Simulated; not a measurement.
# Ni3Sb3Mn3Hg2Hf, PBE: a self-consistent calculation at fixed positions

Program: an electronic-structure code (development build), plane waves with its own PAW datasets. The cell is a stack of two films. It was generated, and needn't be a real material.

## Input

Lengths are in Å, energies in eV and positions fractional. Keys for the starting density, mixing and convergence are left out.

```yaml
crystal:
  lattice:
    - [4.50513, -0.023086, 0.073269]
    - [2.272558, -3.877414, 0.060803]
    - [0.227414, -0.086621, 14.489705]
  atoms:
    - { symbol: Ni, position: [0.549321, 0.606256, 0.10041] }
    - { symbol: Ni, position: [0.945333, 0.834465, 0.330615] }
    - { symbol: Ni, position: [0.139938, 0.33586, 0.557054] }
    - { symbol: Sb, position: [0.968163, 0.896842, 0.173659] }
    - { symbol: Sb, position: [0.267227, 0.213726, 0.372339] }
    - { symbol: Sb, position: [0.598942, 0.551045, 0.614323] }
    - { symbol: Mn, position: [0.28256, 0.225278, 0.046958] }
    - { symbol: Mn, position: [0.601608, 0.561097, 0.276069] }
    - { symbol: Mn, position: [0.925433, 0.929763, 0.498722] }
    - { symbol: Hg, position: [0.295386, 0.700181, 0.908661] }
    - { symbol: Hg, position: [0.60013, 0.999301, 0.909502] }
    - { symbol: Hf, position: [0.918884, 0.372086, 0.791773] }
kpoints:
  mp_grid: { grid: [5, 5, 2], shift: [0.5, 0.5, 0.5] }
magnetization:
  spin_polarized: false
scf:
  occupations: { method: fermi_dirac }
  lower_state_search: "off"
hamiltonian:
  pseudopotentials: { kind: paw }
  xc: pbe
basis:
  ecutwfc: 420
```

## Result

- Free energy: -92007.7489 eV per cell, -7667.3124 eV per atom (its zero depends on the PAW datasets)
- Energy extrapolated to zero smearing: -92007.3016 eV per cell
- Valence electrons: 210
- k-points at the start of the run: 25
- Spin: not polarised

Electrons near each atom are the smooth valence density's integral over a sphere (radii in Å: Ni 1.38, Sb 1.40, Mn 1.40, Hg 1.40, Hf 1.40). The spheres may overlap, only waves up to 11 Å⁻¹ are summed, and the values aren't ionic charges.

| Atom | Electrons |
|---|---|
| Ni 1 | 17.52 |
| Ni 2 | 17.98 |
| Ni 3 | 17.71 |
| Sb 4 | 13.18 |
| Sb 5 | 13.11 |
| Sb 6 | 13.21 |
| Mn 7 | 14.32 |
| Mn 8 | 14.26 |
| Mn 9 | 14.17 |
| Hg 10 | 18.94 |
| Hg 11 | 19.07 |
| Hf 12 | 23.68 |

Long-wave Fourier components of the smooth valence density, as its integral over the cell times exp(-iG·r), in electrons:

| h k l | d, Å | Re | Im |
|---|---|---|---|
| 0 0 1 | 14.483 | 11.1 | -6.82 |
| 0 0 2 | 7.242 | 9.53 | 18.2 |
| 0 0 3 | 4.828 | -11.7 | 21.6 |
| 1 1 0 | 3.908 | -1.52 | -12.2 |
| 1 0 0 | 3.874 | 9.78 | 0.90 |
| 0 1 0 | 3.865 | -13.2 | 6.62 |
| 1 1 1 | 3.806 | 28.6 | -21.7 |
| 1 0 1 | 3.763 | -36.8 | -0.52 |
| 0 1 1 | 3.746 | 26.0 | -3.63 |
| 1 1 -1 | 3.742 | -15.2 | 4.53 |
| 0 1 -1 | 3.724 | -22.6 | 27.4 |
| 1 0 -1 | 3.723 | -34.2 | -7.18 |
| 0 0 4 | 3.621 | -24.1 | -42.5 |
| 1 1 2 | 3.489 | -36.4 | 11.0 |

This state isn't known to be the ground state.
